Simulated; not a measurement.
# OsSe6K, PBE with spin-orbit coupling: a self-consistent calculation at fixed positions

Program: an electronic-structure code (development build), plane waves with its own PAW datasets. The cell is a known structure type with other elements put in, at an estimated volume. It was generated, and needn't be a real material.

## Input

Lengths are in Å, energies in eV and positions fractional. Keys for the starting density, mixing and convergence are left out.

```yaml
crystal:
  lattice:
    - [6.085403, 0.0, 0.0]
    - [-0.760596, 6.037681, 0.0]
    - [-0.760596, -0.862418, 5.975778]
  atoms:
    - { symbol: Os, position: [0.0, 0.0, 0.0], spin: 2, spin_axis: [1.0, 0.0, 0.0] }
    - { symbol: Se, position: [0.717, 0.789, 0.103] }
    - { symbol: Se, position: [0.103, 0.717, 0.789] }
    - { symbol: Se, position: [0.789, 0.103, 0.717] }
    - { symbol: Se, position: [0.283, 0.211, 0.897] }
    - { symbol: Se, position: [0.897, 0.283, 0.211] }
    - { symbol: Se, position: [0.211, 0.897, 0.283] }
    - { symbol: K, position: [0.5, 0.5, 0.5] }
kpoints:
  mp_grid: { grid: [3, 3, 3], shift: [0.0, 0.0, 0.0] }
magnetization:
  noncollinear: true
  spin_orbit: true
scf:
  occupations: { method: gaussian, width: 0.0462 }
hamiltonian:
  pseudopotentials: { kind: paw_fr }
  xc: pbe
basis:
  ecutwfc: 420
```

## Result

- Free energy: -45762.5006 eV per cell, -5720.3126 eV per atom (its zero depends on the PAW datasets)
- Energy extrapolated to zero smearing: -45762.4965 eV per cell
- Valence electrons: 121
- k-points at the start of the run: 14
- Spin: spinor wavefunctions, with every site's spin moment under 0.01 μB

Electrons near each atom are the smooth valence density's integral over a sphere (radii in Å: Os 1.40, Se 1.40, K 1.40). The spheres may overlap, only waves up to 11 Å⁻¹ are summed, and the values aren't ionic charges.

| Atom | Electrons |
|---|---|
| Os 1 | 16.15 |
| Se 2 | 15.08 |
| Se 3 | 15.08 |
| Se 4 | 15.08 |
| Se 5 | 15.08 |
| Se 6 | 15.08 |
| Se 7 | 15.08 |
| K 8 | 7.80 |

Long-wave Fourier components of the smooth valence density, as its integral over the cell times exp(-iG·r), in electrons:

| h k l | d, Å | Re | Im |
|---|---|---|---|
| 0 0 1 | 5.976 | 30.1 | 0.00 |
| 1 0 0 | 5.976 | 30.1 | 0.00 |
| 0 1 0 | 5.976 | 30.1 | 0.00 |
| 1 0 -1 | 4.564 | 12.3 | 0.00 |
| 1 -1 0 | 4.564 | 12.3 | 0.00 |
| 0 1 -1 | 4.564 | 12.3 | 0.00 |
| 0 1 1 | 3.953 | 22.5 | 0.00 |
| 1 0 1 | 3.953 | 22.5 | 0.00 |
| 1 1 0 | 3.953 | 22.5 | 0.00 |
| 1 -1 -1 | 3.627 | 19.7 | 0.00 |
| 1 -1 1 | 3.627 | 19.7 | 0.00 |
| 1 1 -1 | 3.627 | 19.7 | 0.00 |
| 1 1 1 | 3.043 | -46.6 | 0.00 |
| 0 0 2 | 2.988 | -18.9 | 0.00 |

This state isn't known to be the ground state.
